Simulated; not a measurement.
# Rb6S2Te, r2SCAN: a self-consistent calculation at fixed positions

Program: an electronic-structure code (development build), plane waves with its own PAW datasets. The cell is a known structure type with other elements put in, at an estimated volume. It was generated, and needn't be a real material.

## Input

Lengths are in Å, energies in eV and positions fractional. Keys for the starting density, mixing and convergence are left out.

```yaml
crystal:
  lattice:
    - [0.0, 5.531806, 5.531806]
    - [5.531806, 0.0, 5.531806]
    - [5.531806, 5.531806, 0.0]
  atoms:
    - { symbol: Rb, position: [0.75, 0.25, 0.25] }
    - { symbol: Rb, position: [0.25, 0.75, 0.25] }
    - { symbol: Rb, position: [0.25, 0.75, 0.75] }
    - { symbol: Rb, position: [0.75, 0.25, 0.75] }
    - { symbol: Rb, position: [0.25, 0.25, 0.75] }
    - { symbol: Rb, position: [0.75, 0.75, 0.25] }
    - { symbol: S, position: [0.25, 0.25, 0.25] }
    - { symbol: S, position: [0.75, 0.75, 0.75] }
    - { symbol: Te, position: [0.0, 0.0, 0.0] }
kpoints:
  mp_grid: { grid: [3, 3, 3], shift: [0.0, 0.0, 0.0] }
magnetization:
  spin_polarized: false
scf:
  occupations: { method: fermi_dirac }
  lower_state_search: "off"
hamiltonian:
  pseudopotentials: { kind: paw }
  xc: r2scan
basis:
  ecutwfc: 500
```

## Result

- Free energy: -28477.1695 eV per cell, -3164.1299 eV per atom (its zero depends on the PAW datasets)
- Energy extrapolated to zero smearing: -28477.1694 eV per cell
- Valence electrons: 82
- k-points at the start of the run: 4
- Spin: not polarised

Electrons near each atom are the smooth valence density's integral over a sphere (radii in Å: Rb 1.40, S 1.32, Te 1.40). The spheres may overlap, only waves up to 11 Å⁻¹ are summed, and the values aren't ionic charges.

| Atom | Electrons |
|---|---|
| Rb 1 | 7.55 |
| Rb 2 | 7.55 |
| Rb 3 | 7.55 |
| Rb 4 | 7.55 |
| Rb 5 | 7.55 |
| Rb 6 | 7.55 |
| S 7 | 5.11 |
| S 8 | 5.11 |
| Te 9 | 14.74 |

Long-wave Fourier components of the smooth valence density, as its integral over the cell times exp(-iG·r), in electrons:

| h k l | d, Å | Re | Im |
|---|---|---|---|
| 0 1 0 | 6.388 | 14.4 | 0.00 |
| 1 0 0 | 6.388 | 14.4 | 0.00 |
| 0 0 1 | 6.388 | 14.4 | 0.00 |
| 1 1 1 | 6.388 | 14.4 | 0.00 |
| 0 1 1 | 5.532 | 17.0 | 0.00 |
| 1 0 1 | 5.532 | 17.0 | 0.00 |
| 1 1 0 | 5.532 | 17.0 | 0.00 |
| 0 1 -1 | 3.912 | 8.58 | 0.00 |
| 1 0 -1 | 3.912 | 8.58 | 0.00 |
| 1 -1 0 | 3.912 | 8.58 | 0.00 |
| 1 1 2 | 3.912 | 8.58 | 0.00 |
| 1 2 1 | 3.912 | 8.58 | 0.00 |
| 2 1 1 | 3.912 | 8.58 | 0.00 |
| 1 -1 1 | 3.336 | 10.5 | 0.00 |

This state isn't known to be the ground state.
